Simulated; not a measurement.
# Co2Cs2Re6, PBE: a self-consistent calculation at fixed positions

Program: an electronic-structure code (development build), plane waves with its own PAW datasets. The cell is a known structure type with other elements put in, at an estimated volume. It was generated, and needn't be a real material.

## Input

Lengths are in Å, energies in eV and positions fractional. Keys for the starting density, mixing and convergence are left out.

```yaml
crystal:
  lattice:
    - [3.24119, 5.613904, 0.0]
    - [-3.24119, 5.613904, 0.0]
    - [0.0, 0.0, 5.411974]
  atoms:
    - { symbol: Co, position: [0.0, 0.0, 0.0] }
    - { symbol: Co, position: [0.0, 0.0, 0.5] }
    - { symbol: Cs, position: [0.3333, 0.3334, 0.75] }
    - { symbol: Cs, position: [0.6666, 0.6667, 0.25] }
    - { symbol: Re, position: [0.16, 0.16, 0.25] }
    - { symbol: Re, position: [0.84, 0.32, 0.75] }
    - { symbol: Re, position: [0.68, 0.16, 0.25] }
    - { symbol: Re, position: [0.84, 0.84, 0.75] }
    - { symbol: Re, position: [0.16, 0.68, 0.25] }
    - { symbol: Re, position: [0.32, 0.84, 0.75] }
kpoints:
  mp_grid: { grid: [3, 3, 4], shift: [0.0, 0.0, 0.0] }
magnetization:
  spin_polarized: false
scf:
  occupations: { method: gaussian, width: 0.0807 }
  lower_state_search: "off"
hamiltonian:
  pseudopotentials: { kind: paw }
  xc: pbe
basis:
  ecutwfc: 420
```

## Result

- Free energy: -86777.4535 eV per cell, -8677.7454 eV per atom (its zero depends on the PAW datasets)
- Energy extrapolated to zero smearing: -86777.4062 eV per cell
- Valence electrons: 142
- k-points at the start of the run: 12
- Spin: not polarised

Electrons near each atom are the smooth valence density's integral over a sphere (radii in Å: Co 1.39, Cs 1.40, Re 1.40). The spheres may overlap, only waves up to 11 Å⁻¹ are summed, and the values aren't ionic charges.

| Atom | Electrons |
|---|---|
| Co 1 | 18.63 |
| Co 2 | 18.63 |
| Cs 3 | 6.81 |
| Cs 4 | 6.81 |
| Re 5 | 13.57 |
| Re 6 | 13.57 |
| Re 7 | 13.57 |
| Re 8 | 13.57 |
| Re 9 | 13.57 |
| Re 10 | 13.57 |

Long-wave Fourier components of the smooth valence density, as its integral over the cell times exp(-iG·r), in electrons:

| h k l | d, Å | Re | Im |
|---|---|---|---|
| 0 1 0 | 5.614 | 40.6 | 0.00 |
| 1 0 0 | 5.614 | 40.6 | 0.00 |
| 1 1 0 | 5.614 | 40.6 | 0.00 |
| 0 1 1 | 3.896 | -8.23 | 0.00 |
| 0 1 -1 | 3.896 | 8.23 | 0.00 |
| 1 0 1 | 3.896 | -8.23 | 0.00 |
| 1 0 -1 | 3.896 | 8.23 | 0.00 |
| 1 1 1 | 3.896 | 8.23 | 0.00 |
| 1 1 -1 | 3.896 | -8.23 | 0.00 |
| 1 -1 0 | 3.241 | 15.6 | 0.00 |
| 1 2 0 | 3.241 | 15.6 | 0.00 |
| 2 1 0 | 3.241 | 15.6 | 0.00 |
| 0 2 0 | 2.807 | -0.65 | 0.00 |
| 2 0 0 | 2.807 | -0.65 | 0.00 |

This state isn't known to be the ground state.
